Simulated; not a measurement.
# Tm4Hg4, PBE +U: a self-consistent calculation at fixed positions

Program: an electronic-structure code (development build), plane waves with its own PAW datasets. The cell is strained, with displaced atoms. It was generated, and needn't be a real material.

## Input

Lengths are in Å, energies in eV and positions fractional. Keys for the starting density, mixing and convergence are left out.

```yaml
crystal:
  lattice:
    - [3.715633, -0.126522, -3.741729]
    - [-0.11993, 7.418702, 0.133113]
    - [3.631411, 0.006591, 3.657506]
  atoms:
    - { symbol: Tm, position: [0.992518, 0.24408, 0.539504], spin: 2.0 }
    - { symbol: Tm, position: [0.024332, 0.726038, 0.519995], spin: 2.0 }
    - { symbol: Tm, position: [0.508622, 0.208297, 0.998971], spin: 2.0 }
    - { symbol: Tm, position: [0.535387, 0.72908, 0.016147], spin: 2.0 }
    - { symbol: Hg, position: [0.000556, 0.990831, 0.020863] }
    - { symbol: Hg, position: [0.988858, 0.521912, 0.994101] }
    - { symbol: Hg, position: [0.467259, 0.991325, 0.461747] }
    - { symbol: Hg, position: [0.481127, 0.482276, 0.461076] }
kpoints:
  mp_grid: { grid: [4, 3, 4], shift: [0.0, 0.5, 0.0] }
magnetization:
  spin_polarized: true
scf:
  occupations: { method: fermi_dirac }
hamiltonian:
  pseudopotentials: { kind: paw }
  xc: pbe
  hubbard:
    projectors: all-electron-ortho-atomic
    sites: [{ species: Tm, l: f, u_eff: 2.06 }]
basis:
  ecutwfc: 420
```

## Result

- Free energy: -106902.7344 eV per cell, -13362.8418 eV per atom (its zero depends on the PAW datasets)
- Energy extrapolated to zero smearing: -106902.5621 eV per cell
- Valence electrons: 172
- k-points at the start of the run: 26
- Spin: collinear
- Total spin moment of the cell: about 5.0 μB

Electrons near each atom are the smooth valence density's integral over a sphere (radii in Å: Tm 1.40, Hg 1.40). The spheres may overlap, only waves up to 11 Å⁻¹ are summed, and the values aren't ionic charges. The spin moments are the program's own, from other spheres that don't overlap.

| Atom | Electrons | Spin moment, μB |
|---|---|---|
| Tm 1 | 20.83 | 1.24 |
| Tm 2 | 20.90 | 1.25 |
| Tm 3 | 20.87 | 1.25 |
| Tm 4 | 20.90 | 1.25 |
| Hg 5 | 18.72 | 0.00 |
| Hg 6 | 18.71 | 0.00 |
| Hg 7 | 18.71 | 0.00 |
| Hg 8 | 18.68 | 0.00 |

Long-wave Fourier components of the smooth valence density, as the integral over the cell of the density times exp(-iG·r), in electrons:

| h k l | d, Å | Re | Im |
|---|---|---|---|
| 0 1 0 | 7.412 | 0.55 | 2.87 |
| 1 0 0 | 5.269 | 0.70 | -0.99 |
| 0 0 1 | 5.154 | 1.50 | -4.24 |
| 1 -1 0 | 4.395 | -4.64 | -5.89 |
| 0 1 1 | 4.236 | 8.45 | 1.57 |
| 0 1 -1 | 4.227 | 0.34 | 6.51 |
| 1 1 0 | 4.200 | -3.77 | 1.18 |
| 0 2 0 | 3.706 | -9.22 | -17.4 |
| 1 0 -1 | 3.697 | -11.3 | -1.46 |
| 1 0 1 | 3.671 | -12.6 | 25.8 |
| 1 -1 -1 | 3.356 | 6.60 | 1.26 |
| 1 -1 1 | 3.333 | 4.83 | -6.04 |
| 1 1 -1 | 3.263 | -6.64 | 3.20 |
| 1 1 1 | 3.249 | -6.26 | -0.49 |

This state isn't known to be the ground state. An open f shell has many self-consistent states, and a run often ends in a higher one.
